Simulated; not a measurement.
# F6VCs2Pb, PBE +U: a self-consistent calculation at fixed positions

Program: an electronic-structure code (development build), plane waves with its own PAW datasets. The cell is a crystal's, with a point defect. It was generated, and needn't be a real material.

## Input

Lengths are in Å, energies in eV and positions fractional. Keys for the starting density, mixing and convergence are left out.

```yaml
crystal:
  lattice:
    - [0.310834, 4.694935, 4.789891]
    - [4.95454, 0.15229, 4.948436]
    - [4.955806, 4.854746, 0.151023]
  atoms:
    - { symbol: F, position: [0.968751, 0.005661, 0.001572] }
    - { symbol: F, position: [0.825125, 0.199127, 0.208289] }
    - { symbol: V, position: [0.236534, 0.791581, 0.201003] }
    - { symbol: F, position: [0.209017, 0.827628, 0.788311] }
    - { symbol: F, position: [0.830904, 0.229175, 0.782075] }
    - { symbol: F, position: [0.217969, 0.22114, 0.771323] }
    - { symbol: F, position: [0.790827, 0.783828, 0.239747] }
    - { symbol: Cs, position: [0.239145, 0.25934, 0.24013] }
    - { symbol: Cs, position: [0.753057, 0.742332, 0.733248] }
    - { symbol: Pb, position: [0.474724, 0.504771, 0.548143] }
kpoints:
  mp_grid: { grid: [4, 4, 3], shift: [0.0, 0.0, 0.0] }
magnetization:
  spin_polarized: true
scf:
  occupations: { method: tetrahedron }
hamiltonian:
  pseudopotentials: { kind: paw }
  xc: pbe
  hubbard:
    projectors: all-electron-ortho-atomic
    sites: [{ species: V, l: d, u_eff: 3.88 }]
basis:
  ecutwfc: 420
```

## Result

- Free energy: -31002.6925 eV per cell, -3100.2692 eV per atom (its zero depends on the PAW datasets)
- Valence electrons: 87
- k-points at the start of the run: 26
- Spin: collinear
- Total spin moment of the cell: about 3.0 μB

Electrons near each atom are the smooth valence density's integral over a sphere (radii in Å: F 0.96, V 1.40, Cs 1.40, Pb 1.40). The spheres may overlap, only waves up to 11 Å⁻¹ are summed, and the values aren't ionic charges. The spin moments are the program's own, from other spheres that don't overlap.

| Atom | Electrons | Spin moment, μB |
|---|---|---|
| F 1 | 6.52 | -0.64 |
| F 2 | 6.58 | -0.15 |
| V 3 | 11.69 | 2.68 |
| F 4 | 6.58 | -0.15 |
| F 5 | 6.56 | -0.21 |
| F 6 | 6.60 | -0.01 |
| F 7 | 6.61 | -0.06 |
| Cs 8 | 6.68 | 0.02 |
| Cs 9 | 6.68 | 0.03 |
| Pb 10 | 11.78 | 0.10 |

Eigenvalues of the Hubbard occupation matrices (spin up; spin down):

- V 3 3d: 0.03 0.71 0.94 0.96 0.99; 0.01 0.01 0.01 0.02 0.05

Long-wave Fourier components of the smooth valence density, as its integral over the cell times exp(-iG·r), in electrons:

| h k l | d, Å | Re | Im |
|---|---|---|---|
| 1 1 1 | 5.733 | 8.84 | -3.49 |
| 0 0 1 | 5.502 | 4.79 | -0.81 |
| 0 1 0 | 5.493 | 6.21 | 3.66 |
| 1 0 0 | 5.258 | 7.84 | -6.08 |
| 1 1 0 | 4.786 | 22.6 | -4.07 |
| 0 1 1 | 4.784 | 24.7 | -4.48 |
| 1 0 1 | 4.691 | 16.7 | -3.25 |
| 1 2 1 | 3.499 | 17.1 | -0.77 |
| 1 1 2 | 3.466 | 9.76 | -0.86 |
| 0 1 -1 | 3.358 | 8.01 | 3.02 |
| 2 1 1 | 3.342 | 10.3 | 3.72 |
| 1 0 -1 | 3.280 | 13.5 | 1.76 |
| 1 -1 0 | 3.245 | 10.4 | 3.48 |
| 1 2 2 | 2.987 | -1.29 | 1.73 |

This state isn't known to be the ground state.
